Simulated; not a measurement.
# SbMn3, revPBE with spin-orbit coupling: a self-consistent calculation at fixed positions

Program: an electronic-structure code (development build), plane waves with its own PAW datasets. The cell is a crystal's, with a point defect. It was generated, and needn't be a real material.

## Input

Lengths are in Å, energies in eV and positions fractional. Keys for the starting density, mixing and convergence are left out.

```yaml
crystal:
  lattice:
    - [3.925762, 0.032954, 0.028777]
    - [0.032954, 3.926573, -0.002305]
    - [0.028777, -0.002305, 3.976805]
  atoms:
    - { symbol: Sb, position: [0.029706, 0.478655, 0.507693] }
    - { symbol: Mn, position: [0.529114, 0.94365, 0.567487], spin: 4.5, spin_axis: [0.00724, -0.00058, 0.99997] }
    - { symbol: Mn, position: [0.490029, 0.548996, 0.994371], spin: 4.5, spin_axis: [0.00724, -0.00058, 0.99997] }
    - { symbol: Mn, position: [0.969235, 0.079693, 0.948386], spin: 4.5, spin_axis: [0.00724, -0.00058, 0.99997] }
kpoints:
  mp_grid: { grid: [5, 5, 5], shift: [0.0, 0.5, 0.0] }
magnetization:
  noncollinear: true
  spin_orbit: true
scf:
  occupations: { method: fermi_dirac, width: 0.0752 }
hamiltonian:
  pseudopotentials: { kind: paw_fr }
  xc: revpbe
basis:
  ecutwfc: 420
```

## Result

- Free energy: -18198.7963 eV per cell, -4549.6991 eV per atom (its zero depends on the PAW datasets)
- Energy extrapolated to zero smearing: -18198.7669 eV per cell
- Valence electrons: 60
- k-points at the start of the run: 125
- Spin: spinor wavefunctions
- Total spin moment of the cell: about (0.3, -0.3, 1.3) μB

Electrons near each atom are the smooth valence density's integral over a sphere (radii in Å: Sb 1.40, Mn 1.40). The spheres may overlap, only waves up to 11 Å⁻¹ are summed, and the values aren't ionic charges. The spin moments are the program's own, under a smooth weight round each atom that overlaps its neighbours', so an atom can show some of a neighbour's spin and they needn't add up to the total.

| Atom | Electrons | Spin moment (x, y, z), μB |
|---|---|---|
| Sb 1 | 13.46 | 0.00, -0.01, 0.01 |
| Mn 2 | 14.64 | -0.61, -0.01, -2.50 |
| Mn 3 | 14.56 | 0.95, 1.50, 1.85 |
| Mn 4 | 14.67 | -0.07, -1.73, 1.85 |

Long-wave Fourier components of the smooth valence density, as its integral over the cell times exp(-iG·r), in electrons:

| h k l | d, Å | Re | Im |
|---|---|---|---|
| 0 0 1 | 3.977 | 1.70 | 9.78 |
| 0 1 0 | 3.926 | -0.30 | 0.58 |
| 1 0 0 | 3.925 | -1.43 | 1.75 |
| 1 0 1 | 2.814 | -1.33 | 0.23 |
| 1 1 0 | 2.799 | 0.93 | -6.74 |
| 0 1 -1 | 2.796 | -1.44 | -9.52 |
| 0 1 1 | 2.792 | -1.32 | 2.32 |
| 1 0 -1 | 2.773 | 1.26 | 1.94 |
| 1 -1 0 | 2.753 | 0.41 | 17.6 |
| 1 1 1 | 2.299 | 32.0 | -4.43 |
| 1 1 -1 | 2.279 | 28.7 | -2.65 |
| 1 -1 1 | 2.275 | 23.2 | 1.17 |
| 1 -1 -1 | 2.252 | 30.5 | 3.00 |
| 0 0 2 | 1.988 | 23.9 | -1.10 |

This state isn't known to be the ground state.
